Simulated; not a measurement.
# Na4Ag2Sb2, a composed functional: a self-consistent calculation at fixed positions

Program: an electronic-structure code (development build), plane waves with its own PAW datasets. The cell is a known structure type with other elements put in, at an estimated volume, with no exact symmetry. It was generated, and needn't be a real material.

## Input

Lengths are in Å, energies in eV and positions fractional. Keys for the starting density, mixing and convergence are left out.

```yaml
crystal:
  lattice:
    - [4.67977041, 3.97730907, -0.02284197]
    - [4.63541857, -3.92516187, -0.02250597]
    - [0.02817334, 0.0002458, -5.74781421]
  atoms:
    - { symbol: Na, position: [0.682563, 0.967829, 0.778445] }
    - { symbol: Na, position: [0.291418, 0.069158, 0.288375] }
    - { symbol: Na, position: [0.94858, 0.689364, 0.2549] }
    - { symbol: Na, position: [0.0296, 0.329777, 0.736561] }
    - { symbol: Ag, position: [0.474931, 0.426278, 0.986007] }
    - { symbol: Ag, position: [0.459681, 0.473087, 0.461831] }
    - { symbol: Sb, position: [0.241828, 0.762149, 0.773379] }
    - { symbol: Sb, position: [0.820917, 0.198397, 0.218922] }
kpoints:
  mp_grid: { grid: [3, 3, 3], shift: [0.5, 0.5, 0.0] }
magnetization:
  spin_polarized: false
scf:
  occupations: { method: fermi_dirac, width: 0.0599 }
  lower_state_search: "off"
hamiltonian:
  pseudopotentials: { kind: paw }
  xc: { exchange: r2scan, correlation: pbesol }
basis:
  ecutwfc: 500
```

## Result

- Free energy: -34206.7110 eV per cell, -4275.8389 eV per atom (its zero depends on the PAW datasets)
- Energy extrapolated to zero smearing: -34206.7110 eV per cell
- Valence electrons: 104
- k-points at the start of the run: 14
- Spin: not polarised

Electrons near each atom are the smooth valence density's integral over a sphere (radii in Å: Na 1.40, Ag 1.40, Sb 1.40). The spheres may overlap, only waves up to 11 Å⁻¹ are summed, and the values aren't ionic charges.

| Atom | Electrons |
|---|---|
| Na 1 | 8.23 |
| Na 2 | 8.26 |
| Na 3 | 8.23 |
| Na 4 | 8.24 |
| Ag 5 | 18.15 |
| Ag 6 | 18.06 |
| Sb 7 | 13.21 |
| Sb 8 | 13.21 |

Long-wave Fourier components of the smooth valence density, as the integral over the cell of the density times exp(-iG·r), in electrons:

| h k l | d, Å | Re | Im |
|---|---|---|---|
| 1 0 0 | 6.059 | -16.8 | -7.55 |
| 0 1 0 | 5.993 | -18.4 | -11.2 |
| 0 0 1 | 5.748 | 3.40 | -2.35 |
| 1 1 0 | 4.657 | 31.9 | 14.3 |
| 1 0 1 | 4.183 | 9.97 | 1.67 |
| 0 1 1 | 4.161 | -10.8 | -3.83 |
| 1 0 -1 | 4.157 | -11.0 | 7.56 |
| 0 1 -1 | 4.135 | 14.5 | -2.90 |
| 1 -1 0 | 3.951 | 7.18 | 2.63 |
| 1 1 1 | 3.636 | 2.86 | 3.42 |
| 1 1 -1 | 3.601 | 3.60 | 6.38 |
| 1 -1 1 | 3.256 | -21.4 | -10.6 |
| 1 -1 -1 | 3.256 | 14.8 | 7.57 |
| 2 0 0 | 3.030 | 10.2 | 16.1 |

This state isn't known to be the ground state.
